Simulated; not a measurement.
# RbVO3, HSE06: a self-consistent calculation at fixed positions

Program: an electronic-structure code (development build), plane waves with its own PAW datasets. The cell is a known structure type with other elements put in, at an estimated volume. It was generated, and needn't be a real material.

## Input

Lengths are in Å, energies in eV and positions fractional. Keys for the starting density, mixing and convergence are left out.

```yaml
crystal:
  lattice:
    - [3.962394, 0.0, 0.0]
    - [0.0, 3.962394, 0.0]
    - [0.0, 0.0, 4.265311]
  atoms:
    - { symbol: Rb, position: [0.0, 0.0, 0.0] }
    - { symbol: V, position: [0.5, 0.5, 0.5251], spin: 2.0 }
    - { symbol: O, position: [0.5, 0.5, 0.9509] }
    - { symbol: O, position: [0.5, 0.0, 0.4742] }
    - { symbol: O, position: [0.0, 0.5, 0.4742] }
kpoints:
  mp_grid: { grid: [3, 3, 3], shift: [0, 0, 0] }
magnetization:
  spin_polarized: true
scf:
  occupations: { method: fermi_dirac }
hamiltonian:
  pseudopotentials: { kind: paw }
  xc: hse06
basis:
  ecutwfc: 420
```

## Result

The hybrid ran on the mesh above. Its free energy and density were then corrected to a 5×5×4 mesh, by adding the change that a PBE run showed between the two meshes.

- Free energy: -7884.1812 eV per cell, -1576.8362 eV per atom (its zero depends on the PAW datasets)
- Valence electrons: 40
- k-points at the start of the run: 6
- Spin: collinear, with every site's spin moment under 0.01 μB

Electrons near each atom are the smooth valence density's integral over a sphere (radii in Å: Rb 1.40, V 1.40, O 0.95). The spheres may overlap, only waves up to 11 Å⁻¹ are summed, and the values aren't ionic charges.

| Atom | Electrons |
|---|---|
| Rb 1 | 7.56 |
| V 2 | 12.69 |
| O 3 | 5.60 |
| O 4 | 5.63 |
| O 5 | 5.63 |

Long-wave Fourier components of the smooth valence density, as its integral over the cell times exp(-iG·r), in electrons:

| h k l | d, Å | Re | Im |
|---|---|---|---|
| 0 0 1 | 4.265 | -9.15 | 1.50 |
| 0 1 0 | 3.962 | -8.90 | 0.00 |
| 1 0 0 | 3.962 | -8.90 | 0.00 |
| 0 1 1 | 2.903 | 7.54 | -2.64 |
| 0 1 -1 | 2.903 | 7.54 | 2.64 |
| 1 0 1 | 2.903 | 7.54 | -2.64 |
| 1 0 -1 | 2.903 | 7.54 | 2.64 |
| 1 1 0 | 2.802 | 7.08 | 0.00 |
| 1 -1 0 | 2.802 | 7.08 | 0.00 |
| 1 1 1 | 2.342 | 6.93 | 3.39 |
| 1 1 -1 | 2.342 | 6.93 | -3.39 |
| 1 -1 1 | 2.342 | 6.93 | 3.39 |
| 1 -1 -1 | 2.342 | 6.93 | -3.39 |
| 0 0 2 | 2.133 | 16.7 | 2.14 |

This state isn't known to be the ground state. A hybrid can settle in a wrong state on a partly filled d or f shell, so these values are doubtful.
